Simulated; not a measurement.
# NbNi3, PBE: a self-consistent calculation at fixed positions

Program: an electronic-structure code (development build), plane waves with its own PAW datasets. The cell is a known structure type with other elements put in, at an estimated volume. It was generated, and needn't be a real material.

## Input

Lengths are in Å, energies in eV and positions fractional. Keys for the starting density, mixing and convergence are left out.

```yaml
crystal:
  lattice:
    - [3.685001, 0.0, 0.0]
    - [0.0, 3.685001, 0.0]
    - [0.0, 0.0, 3.685001]
  atoms:
    - { symbol: Nb, position: [0.0, 0.0, 0.0] }
    - { symbol: Ni, position: [0.0, 0.5, 0.5] }
    - { symbol: Ni, position: [0.5, 0.0, 0.5] }
    - { symbol: Ni, position: [0.5, 0.5, 0.0] }
kpoints:
  mp_grid: { grid: [5, 5, 5], shift: [0.5, 0.5, 0.5] }
magnetization:
  spin_polarized: false
scf:
  occupations: { method: gaussian, width: 0.0115 }
  lower_state_search: "off"
hamiltonian:
  pseudopotentials: { kind: paw }
  xc: pbe
basis:
  ecutwfc: 420
```

## Result

- Free energy: -22072.0679 eV per cell, -5518.0170 eV per atom (its zero depends on the PAW datasets)
- Energy extrapolated to zero smearing: -22072.0671 eV per cell
- Valence electrons: 67
- k-points at the start of the run: 10
- Spin: not polarised

Electrons near each atom are the smooth valence density's integral over a sphere (radii in Å: Nb 1.40, Ni 1.38). The spheres may overlap, only waves up to 11 Å⁻¹ are summed, and the values aren't ionic charges.

| Atom | Electrons |
|---|---|
| Nb 1 | 11.53 |
| Ni 2 | 17.94 |
| Ni 3 | 17.94 |
| Ni 4 | 17.94 |

Long-wave Fourier components of the smooth valence density, as the integral over the cell of the density times exp(-iG·r), in electrons:

| h k l | d, Å | Re | Im |
|---|---|---|---|
| 0 0 1 | 3.685 | -6.59 | 0.00 |
| 0 1 0 | 3.685 | -6.59 | 0.00 |
| 1 0 0 | 3.685 | -6.59 | 0.00 |
| 0 1 1 | 2.606 | -6.95 | 0.00 |
| 0 1 -1 | 2.606 | -6.95 | 0.00 |
| 1 0 1 | 2.606 | -6.95 | 0.00 |
| 1 0 -1 | 2.606 | -6.95 | 0.00 |
| 1 1 0 | 2.606 | -6.95 | 0.00 |
| 1 -1 0 | 2.606 | -6.95 | 0.00 |
| 1 1 1 | 2.127 | 37.0 | 0.00 |
| 1 1 -1 | 2.127 | 37.0 | 0.00 |
| 1 -1 1 | 2.127 | 37.0 | 0.00 |
| 1 -1 -1 | 2.127 | 37.0 | 0.00 |
| 0 0 2 | 1.843 | 32.3 | 0.00 |

This state isn't known to be the ground state. Spin polarisation was switched off, and a magnetic state may lie much lower.
